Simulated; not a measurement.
# Fe2O4Ag2, PBE +U: a self-consistent calculation at fixed positions

Program: an electronic-structure code (development build), plane waves with its own PAW datasets. The cell matches entry 2105341 of the Crystallography Open Database, at 0.968 times its volume per atom.

## Input

Lengths are in Å, energies in eV and positions fractional. Keys for the starting density, mixing and convergence are left out.

```yaml
crystal:
  lattice:
    - [3.00638475, 0.0, 0.0]
    - [-1.50319237, 2.60360437, 0.0]
    - [0.0, 0.0, 12.26197398]
  atoms:
    - { symbol: Fe, position: [0.0, 0.0, 0.0] }
    - { symbol: Fe, position: [0.0, 0.0, 0.5] }
    - { symbol: O, position: [0.3333, 0.6667, 0.0833] }
    - { symbol: O, position: [0.6666, 0.3333, 0.5833] }
    - { symbol: O, position: [0.3333, 0.6667, 0.4167] }
    - { symbol: O, position: [0.6667, 0.3334, 0.9167] }
    - { symbol: Ag, position: [0.3333, 0.6667, 0.25] }
    - { symbol: Ag, position: [0.6666, 0.3333, 0.75] }
kpoints:
  mp_grid: { grid: [7, 7, 2], shift: [0.0, 0.0, 0.0] }
magnetization:
  spin_polarized: true
scf:
  occupations: { method: fermi_dirac }
hamiltonian:
  pseudopotentials: { kind: paw }
  xc: pbe
  hubbard:
    projectors: all-electron-ortho-atomic
    sites: [{ species: Fe, l: d, u_eff: 1.93 }]
basis:
  ecutwfc: 420
```

## Result

- Free energy: -26406.4280 eV per cell, -3300.8035 eV per atom (its zero depends on the PAW datasets)
- Energy extrapolated to zero smearing: -26406.4181 eV per cell
- Valence electrons: 94
- k-points at the start of the run: 50
- Spin: collinear
- Total spin moment of the cell: about 0.0 μB

Electrons near each atom are the smooth valence density's integral over a sphere (radii in Å: Fe 1.40, O 0.95, Ag 1.40). The spheres may overlap, only waves up to 11 Å⁻¹ are summed, and the values aren't ionic charges. The spin moments are the program's own, from other spheres that don't overlap.

| Atom | Electrons | Spin moment, μB |
|---|---|---|
| Fe 1 | 15.89 | -3.84 |
| Fe 2 | 15.89 | 3.84 |
| O 3 | 5.73 | -0.30 |
| O 4 | 5.73 | 0.30 |
| O 5 | 5.73 | 0.30 |
| O 6 | 5.73 | -0.30 |
| Ag 7 | 18.20 | 0.00 |
| Ag 8 | 18.20 | 0.00 |

Long-wave Fourier components of the smooth valence density, as its integral over the cell times exp(-iG·r), in electrons:

| h k l | d, Å | Re | Im |
|---|---|---|---|
| 0 0 2 | 6.131 | 6.00 | 0.00 |
| 0 0 4 | 3.066 | 39.3 | 0.00 |
| 1 0 0 | 2.604 | 1.25 | 0.00 |
| 1 -1 0 | 2.604 | 1.24 | -0.01 |
| 0 1 0 | 2.604 | 1.25 | 0.00 |
| 1 0 1 | 2.547 | -25.9 | -0.01 |
| 1 0 -1 | 2.547 | 25.9 | 0.01 |
| 1 -1 1 | 2.547 | 25.9 | 0.01 |
| 1 -1 -1 | 2.547 | -25.9 | -0.01 |
| 0 1 1 | 2.547 | 25.9 | 0.00 |
| 0 1 -1 | 2.547 | -25.9 | 0.00 |
| 1 0 2 | 2.397 | 26.0 | 0.00 |
| 1 0 -2 | 2.397 | 26.0 | 0.00 |
| 1 -1 2 | 2.397 | 26.0 | 0.00 |

This state isn't known to be the ground state.
